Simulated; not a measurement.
# Si2Pt2Th, PBEsol with spin-orbit coupling: a self-consistent calculation at fixed positions

Program: an electronic-structure code (development build), plane waves with its own PAW datasets. The cell matches entry 1538199 of the Crystallography Open Database, at 1.011 times its volume per atom.

## Input

Lengths are in Å, energies in eV and positions fractional. Keys for the starting density, mixing and convergence are left out.

```yaml
crystal:
  lattice:
    - [-2.13506018, 2.13506018, 4.90946931]
    - [2.13506018, -2.13506018, 4.90946931]
    - [2.13506018, 2.13506018, -4.90946931]
  atoms:
    - { symbol: Si, position: [0.375, 0.375, 0.0] }
    - { symbol: Si, position: [0.625, 0.625, 0.0] }
    - { symbol: Pt, position: [0.75, 0.25, 0.5] }
    - { symbol: Pt, position: [0.25, 0.75, 0.5] }
    - { symbol: Th, position: [0.0, 0.0, 0.0] }
kpoints:
  mp_grid: { grid: [5, 5, 6], shift: [0.0, 0.0, 0.5] }
magnetization:
  noncollinear: true
  spin_orbit: true
scf:
  occupations: { method: fermi_dirac, width: 0.0919 }
hamiltonian:
  pseudopotentials: { kind: paw_fr }
  xc: pbesol
basis:
  ecutwfc: 420
```

## Result

- Free energy: -39211.5710 eV per cell, -7842.3142 eV per atom (its zero depends on the PAW datasets)
- Energy extrapolated to zero smearing: -39211.5353 eV per cell
- Valence electrons: 56
- k-points at the start of the run: 45
- Spin: spinor wavefunctions, with every site's spin moment under 0.01 μB

Electrons near each atom are the smooth valence density's integral over a sphere (radii in Å: Si 1.40, Pt 1.40, Th 1.40). The spheres may overlap, only waves up to 11 Å⁻¹ are summed, and the values aren't ionic charges.

| Atom | Electrons |
|---|---|
| Si 1 | 3.79 |
| Si 2 | 3.79 |
| Pt 3 | 17.25 |
| Pt 4 | 17.25 |
| Th 5 | 8.49 |

Long-wave Fourier components of the smooth valence density, as its integral over the cell times exp(-iG·r), in electrons:

| h k l | d, Å | Re | Im |
|---|---|---|---|
| 1 1 -1 | 4.910 | -21.9 | 0.00 |
| 0 1 0 | 3.916 | 3.22 | 0.00 |
| 0 1 -1 | 3.916 | 3.22 | 0.00 |
| 1 0 0 | 3.916 | 3.22 | 0.00 |
| 1 0 -1 | 3.916 | 3.22 | 0.00 |
| 0 0 1 | 3.019 | -15.9 | 0.00 |
| 1 -1 0 | 3.019 | -15.9 | 0.00 |
| 1 2 -2 | 2.598 | 3.54 | 0.00 |
| 1 2 -1 | 2.598 | 3.54 | 0.00 |
| 2 1 -2 | 2.598 | 3.54 | 0.00 |
| 2 1 -1 | 2.598 | 3.54 | 0.00 |
| 0 2 -1 | 2.572 | 21.0 | 0.00 |
| 1 1 0 | 2.572 | 21.0 | 0.00 |
| 1 1 -2 | 2.572 | 21.0 | 0.00 |

This state isn't known to be the ground state.
